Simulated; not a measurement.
# SiK2F6, Hartree-Fock: a self-consistent calculation at fixed positions

Program: an electronic-structure code (development build), plane waves with its own PAW datasets. The cell is a known structure type with other elements put in, at an estimated volume. It was generated, and needn't be a real material.

## Input

Lengths are in Å, energies in eV and positions fractional. Keys for the starting density, mixing and convergence are left out.

```yaml
crystal:
  lattice:
    - [0.0, 4.293886, 4.293886]
    - [4.293886, 0.0, 4.293886]
    - [4.293886, 4.293886, 0.0]
  atoms:
    - { symbol: Si, position: [0.0, 0.0, 0.0] }
    - { symbol: K, position: [0.25, 0.25, 0.25] }
    - { symbol: K, position: [0.75, 0.75, 0.75] }
    - { symbol: F, position: [0.79, 0.21, 0.21] }
    - { symbol: F, position: [0.21, 0.79, 0.21] }
    - { symbol: F, position: [0.21, 0.79, 0.79] }
    - { symbol: F, position: [0.79, 0.21, 0.79] }
    - { symbol: F, position: [0.21, 0.21, 0.79] }
    - { symbol: F, position: [0.79, 0.79, 0.21] }
kpoints:
  mp_grid: { grid: [2, 2, 2], shift: [0, 0, 0] }
magnetization:
  spin_polarized: false
scf:
  occupations: { method: cold, width: 0.2205 }
hamiltonian:
  pseudopotentials: { kind: paw }
  xc: hf
total_charge: 1
basis:
  ecutwfc: 420
```

## Result

The hybrid ran on the mesh above. Its free energy and density were then corrected to a 4×4×4 mesh, by adding the change that a PBE run showed between the two meshes.

- Free energy: -8470.5109 eV per cell, -941.1679 eV per atom (its zero depends on the PAW datasets)
- Valence electrons: 63
- k-points at the start of the run: 3
- Spin: not polarised

Electrons near each atom are the smooth valence density's integral over a sphere (radii in Å: Si 1.40, K 1.40, F 0.96). The spheres may overlap, only waves up to 11 Å⁻¹ are summed, and the values aren't ionic charges.

| Atom | Electrons |
|---|---|
| Si 1 | 5.42 |
| K 2 | 7.76 |
| K 3 | 7.76 |
| F 4 | 6.74 |
| F 5 | 6.74 |
| F 6 | 6.74 |
| F 7 | 6.74 |
| F 8 | 6.74 |
| F 9 | 6.74 |

Long-wave Fourier components of the smooth valence density, as its integral over the cell times exp(-iG·r), in electrons:

| h k l | d, Å | Re | Im |
|---|---|---|---|
| 0 0 1 | 4.958 | 11.5 | 0.00 |
| 0 1 0 | 4.958 | 11.5 | 0.00 |
| 1 0 0 | 4.958 | 11.5 | 0.00 |
| 1 1 1 | 4.958 | 11.5 | 0.00 |
| 0 1 1 | 4.294 | 2.85 | 0.00 |
| 1 0 1 | 4.294 | 2.85 | 0.00 |
| 1 1 0 | 4.294 | 2.85 | 0.00 |
| 0 1 -1 | 3.036 | 2.64 | 0.00 |
| 1 0 -1 | 3.036 | 2.64 | 0.00 |
| 1 1 2 | 3.036 | 2.64 | 0.00 |
| 1 -1 0 | 3.036 | 2.64 | 0.00 |
| 1 2 1 | 3.036 | 2.64 | 0.00 |
| 2 1 1 | 3.036 | 2.64 | 0.00 |
| 0 1 2 | 2.589 | -1.50 | 0.00 |

This state isn't known to be the ground state.
